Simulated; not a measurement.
# BiKF6, PBE: a self-consistent calculation at fixed positions

Program: an electronic-structure code (development build), plane waves with its own PAW datasets. The cell is a known structure type with other elements put in, at an estimated volume. It was generated, and needn't be a real material.

## Input

Lengths are in Å, energies in eV and positions fractional. Keys for the starting density, mixing and convergence are left out.

```yaml
crystal:
  lattice:
    - [5.688235, 0.0, 0.0]
    - [-2.844117, 4.926159, 0.0]
    - [0.0, -3.284103, 5.256863]
  atoms:
    - { symbol: Bi, position: [0.0, 0.0, 0.0] }
    - { symbol: K, position: [0.5, 0.0, 0.5] }
    - { symbol: F, position: [0.399, 0.214, 0.24] }
    - { symbol: F, position: [0.026, 0.425, 0.24] }
    - { symbol: F, position: [0.815, 0.841, 0.24] }
    - { symbol: F, position: [0.601, 0.786, 0.76] }
    - { symbol: F, position: [0.974, 0.575, 0.76] }
    - { symbol: F, position: [0.185, 0.159, 0.76] }
kpoints:
  mp_grid: { grid: [4, 4, 4], shift: [0.0, 0.0, 0.0] }
magnetization:
  spin_polarized: false
scf:
  occupations: { method: fermi_dirac }
  lower_state_search: "off"
hamiltonian:
  pseudopotentials: { kind: paw }
  xc: pbe
basis:
  ecutwfc: 420
```

## Result

- Free energy: -18785.1416 eV per cell, -2348.1427 eV per atom (its zero depends on the PAW datasets)
- Energy extrapolated to zero smearing: -18785.1416 eV per cell
- Valence electrons: 66
- k-points at the start of the run: 14
- Spin: not polarised

Electrons near each atom are the smooth valence density's integral over a sphere (radii in Å: Bi 1.40, K 1.40, F 0.96). The spheres may overlap, only waves up to 11 Å⁻¹ are summed, and the values aren't ionic charges.

| Atom | Electrons |
|---|---|
| Bi 1 | 12.83 |
| K 2 | 7.85 |
| F 3 | 6.63 |
| F 4 | 6.63 |
| F 5 | 6.63 |
| F 6 | 6.63 |
| F 7 | 6.63 |
| F 8 | 6.63 |

Long-wave Fourier components of the smooth valence density, as the integral over the cell of the density times exp(-iG·r), in electrons:

| h k l | d, Å | Re | Im |
|---|---|---|---|
| 0 0 1 | 5.257 | 6.70 | 0.00 |
| 0 1 -1 | 4.702 | 11.4 | 0.00 |
| 1 0 0 | 4.702 | 11.4 | 0.00 |
| 1 -1 0 | 4.702 | 11.4 | 0.00 |
| 0 1 0 | 4.178 | 14.8 | 0.00 |
| 1 0 -1 | 4.178 | 14.8 | 0.00 |
| 1 -1 1 | 4.178 | 14.8 | 0.00 |
| 1 0 1 | 3.078 | 15.3 | 0.00 |
| 1 -1 -1 | 3.078 | 15.3 | 0.00 |
| 0 1 -2 | 3.078 | 15.3 | 0.00 |
| 1 -2 1 | 2.844 | -1.80 | 0.00 |
| 1 1 -1 | 2.844 | -1.80 | 0.00 |
| 2 -1 0 | 2.844 | -1.80 | 0.00 |
| 0 1 1 | 2.656 | -3.83 | 0.00 |

This state isn't known to be the ground state.
